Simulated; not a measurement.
# H2Hf, revPBE with spin-orbit coupling: a self-consistent calculation at fixed positions

Program: an electronic-structure code (development build), plane waves with its own PAW datasets. The cell is strained, with displaced atoms. It was generated, and needn't be a real material.

## Input

Lengths are in Å, energies in eV and positions fractional. Keys for the starting density, mixing and convergence are left out.

```yaml
crystal:
  lattice:
    - [-1.763516, 1.700454, 2.145174]
    - [1.714122, -1.728123, 2.127848]
    - [1.784328, 1.748935, -2.167241]
  atoms:
    - { symbol: H, position: [0.766532, 0.272952, 0.530268] }
    - { symbol: H, position: [0.248613, 0.742295, 0.49372] }
    - { symbol: Hf, position: [0.016925, 0.034945, 0.050366] }
kpoints:
  mp_grid: { grid: [7, 7, 7], shift: [0.0, 0.0, 0.0] }
magnetization:
  noncollinear: true
  spin_orbit: true
scf:
  occupations: { method: fermi_dirac }
hamiltonian:
  pseudopotentials: { kind: paw_fr }
  xc: revpbe
basis:
  ecutwfc: 420
```

## Result

- Free energy: -15781.9290 eV per cell, -5260.6430 eV per atom (its zero depends on the PAW datasets)
- Energy extrapolated to zero smearing: -15781.9192 eV per cell
- Valence electrons: 28
- k-points at the start of the run: 172
- Spin: spinor wavefunctions, with every site's spin moment under 0.01 μB

Electrons near each atom are the smooth valence density's integral over a sphere (radii in Å: H 0.66, Hf 1.40). The spheres may overlap, only waves up to 11 Å⁻¹ are summed, and the values aren't ionic charges.

| Atom | Electrons |
|---|---|
| H 1 | 0.75 |
| H 2 | 0.76 |
| Hf 3 | 24.18 |

Long-wave Fourier components of the smooth valence density, as its integral over the cell times exp(-iG·r), in electrons:

| h k l | d, Å | Re | Im |
|---|---|---|---|
| 1 0 -1 | 2.737 | 16.0 | 3.41 |
| 0 1 -1 | 2.700 | 16.0 | 1.56 |
| 0 1 0 | 2.677 | 15.5 | -3.48 |
| 1 0 0 | 2.667 | 15.9 | -1.70 |
| 0 0 1 | 2.470 | 13.1 | -4.61 |
| 1 -1 0 | 2.442 | 13.6 | 1.69 |
| 1 1 -1 | 2.136 | 12.1 | -0.10 |
| 1 -1 -1 | 1.749 | 9.98 | 4.26 |
| 1 -1 1 | 1.724 | 10.5 | -2.05 |
| 1 1 -2 | 1.636 | 9.46 | 2.81 |
| 2 0 -1 | 1.613 | 9.60 | 0.91 |
| 0 2 -1 | 1.602 | 9.47 | -1.09 |
| 1 1 0 | 1.596 | 8.99 | -2.87 |
| 1 0 -2 | 1.484 | 6.54 | 3.83 |

This state isn't known to be the ground state.
